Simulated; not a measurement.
# Ni2IrSi2, PBE0: a self-consistent calculation at fixed positions

Program: an electronic-structure code (development build), plane waves with its own PAW datasets. The cell is a known structure type with other elements put in, at an estimated volume. It was generated, and needn't be a real material.

## Input

Lengths are in Å, energies in eV and positions fractional. Keys for the starting density, mixing and convergence are left out.

```yaml
crystal:
  lattice:
    - [0.0, 3.761796, 0.0]
    - [3.761796, 0.0, 0.0]
    - [1.880898, 1.880898, -4.464557]
  atoms:
    - { symbol: Ni, position: [0.75, 0.25, 0.5] }
    - { symbol: Ni, position: [0.25, 0.75, 0.5] }
    - { symbol: Ir, position: [0.0, 0.0, 0.0] }
    - { symbol: Si, position: [0.371, 0.371, 0.258] }
    - { symbol: Si, position: [0.629, 0.629, 0.742] }
kpoints:
  mp_grid: { grid: [3, 3, 2], shift: [0, 0, 0] }
magnetization:
  spin_polarized: false
scf:
  occupations: { method: fermi_dirac, width: 0.092 }
hamiltonian:
  pseudopotentials: { kind: paw }
  xc: pbe0
basis:
  ecutwfc: 420
```

## Result

The hybrid ran on the mesh above. Its free energy and density were then corrected to a 5×5×4 mesh, by adding the change that a PBE run showed between the two meshes.

- Free energy: -24883.3557 eV per cell, -4976.6711 eV per atom (its zero depends on the PAW datasets)
- Valence electrons: 61
- k-points at the start of the run: 8
- Spin: not polarised

Electrons near each atom are the smooth valence density's integral over a sphere (radii in Å: Ni 1.38, Ir 1.40, Si 1.40). The spheres may overlap, only waves up to 11 Å⁻¹ are summed, and the values aren't ionic charges.

| Atom | Electrons |
|---|---|
| Ni 1 | 18.48 |
| Ni 2 | 18.48 |
| Ir 3 | 15.71 |
| Si 4 | 4.14 |
| Si 5 | 4.14 |

Long-wave Fourier components of the smooth valence density, as its integral over the cell times exp(-iG·r), in electrons:

| h k l | d, Å | Re | Im |
|---|---|---|---|
| 0 0 1 | 4.465 | -18.5 | 0.00 |
| 0 1 0 | 3.467 | 9.23 | 0.00 |
| 0 1 1 | 3.467 | 9.23 | 0.00 |
| 1 0 0 | 3.467 | 9.23 | 0.00 |
| 1 0 1 | 3.467 | 9.23 | 0.00 |
| 1 1 1 | 2.660 | -15.6 | 0.00 |
| 1 -1 0 | 2.660 | -15.6 | 0.00 |
| 0 1 2 | 2.334 | 7.88 | 0.00 |
| 0 1 -1 | 2.334 | 7.89 | 0.00 |
| 1 0 2 | 2.334 | 7.88 | 0.00 |
| 1 0 -1 | 2.334 | 7.89 | 0.00 |
| 1 1 0 | 2.285 | 30.3 | 0.00 |
| 1 1 2 | 2.285 | 30.3 | 0.00 |
| 1 -1 1 | 2.285 | 30.3 | 0.00 |

This state isn't known to be the ground state.
